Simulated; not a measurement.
# V2Ir2, a composed functional: a self-consistent calculation at fixed positions

Program: an electronic-structure code (development build), plane waves with its own PAW datasets. The cell is a known structure type with other elements put in, then strained and with its atoms displaced. It was generated, and needn't be a real material.

## Input

Lengths are in Å, energies in eV and positions fractional. Keys for the starting density, mixing and convergence are left out.

```yaml
crystal:
  lattice:
    - [1.56452, 2.672729, 0.0035]
    - [-1.55897, 2.669525, 0.039788]
    - [-0.070978, 0.048884, 6.13001]
  atoms:
    - { symbol: V, position: [0.982553, 0.998129, 0.997394] }
    - { symbol: V, position: [0.997715, 0.005964, 0.498011] }
    - { symbol: Ir, position: [0.342145, 0.331444, 0.249175] }
    - { symbol: Ir, position: [0.676806, 0.683682, 0.7602] }
kpoints:
  mp_grid: { grid: [7, 7, 3], shift: [0.0, 0.0, 0.0] }
magnetization:
  spin_polarized: false
scf:
  occupations: { method: fermi_dirac }
  lower_state_search: "off"
hamiltonian:
  pseudopotentials: { kind: paw }
  xc: { exchange: b88, correlation: lda }
basis:
  ecutwfc: 420
```

## Result

- Free energy: -30011.1717 eV per cell, -7502.7929 eV per atom (its zero depends on the PAW datasets)
- Energy extrapolated to zero smearing: -30011.1058 eV per cell
- Valence electrons: 60
- k-points at the start of the run: 74
- Spin: not polarised

Electrons near each atom are the smooth valence density's integral over a sphere (radii in Å: V 1.40, Ir 1.40). The spheres may overlap, only waves up to 11 Å⁻¹ are summed, and the values aren't ionic charges.

| Atom | Electrons |
|---|---|
| V 1 | 13.60 |
| V 2 | 13.31 |
| Ir 3 | 16.69 |
| Ir 4 | 16.72 |

Long-wave Fourier components of the smooth valence density, as its integral over the cell times exp(-iG·r), in electrons:

| h k l | d, Å | Re | Im |
|---|---|---|---|
| 0 0 1 | 6.128 | 1.03 | 0.01 |
| 0 0 2 | 3.064 | -3.26 | 1.72 |
| 1 0 0 | 2.699 | 6.61 | 1.50 |
| 0 1 0 | 2.693 | 7.52 | 0.18 |
| 1 1 0 | 2.671 | 5.57 | 1.82 |
| 0 1 1 | 2.492 | -14.7 | 1.54 |
| 1 0 -1 | 2.481 | 13.7 | 0.23 |
| 1 1 1 | 2.463 | 12.8 | -0.74 |
| 1 0 1 | 2.459 | -14.1 | 1.99 |
| 0 1 -1 | 2.440 | 13.9 | 0.07 |
| 1 1 -1 | 2.434 | -13.4 | 2.06 |
| 0 1 2 | 2.052 | 16.4 | -0.29 |
| 0 0 3 | 2.043 | -1.24 | 0.18 |
| 1 0 -2 | 2.037 | 18.2 | 0.38 |

This state isn't known to be the ground state.
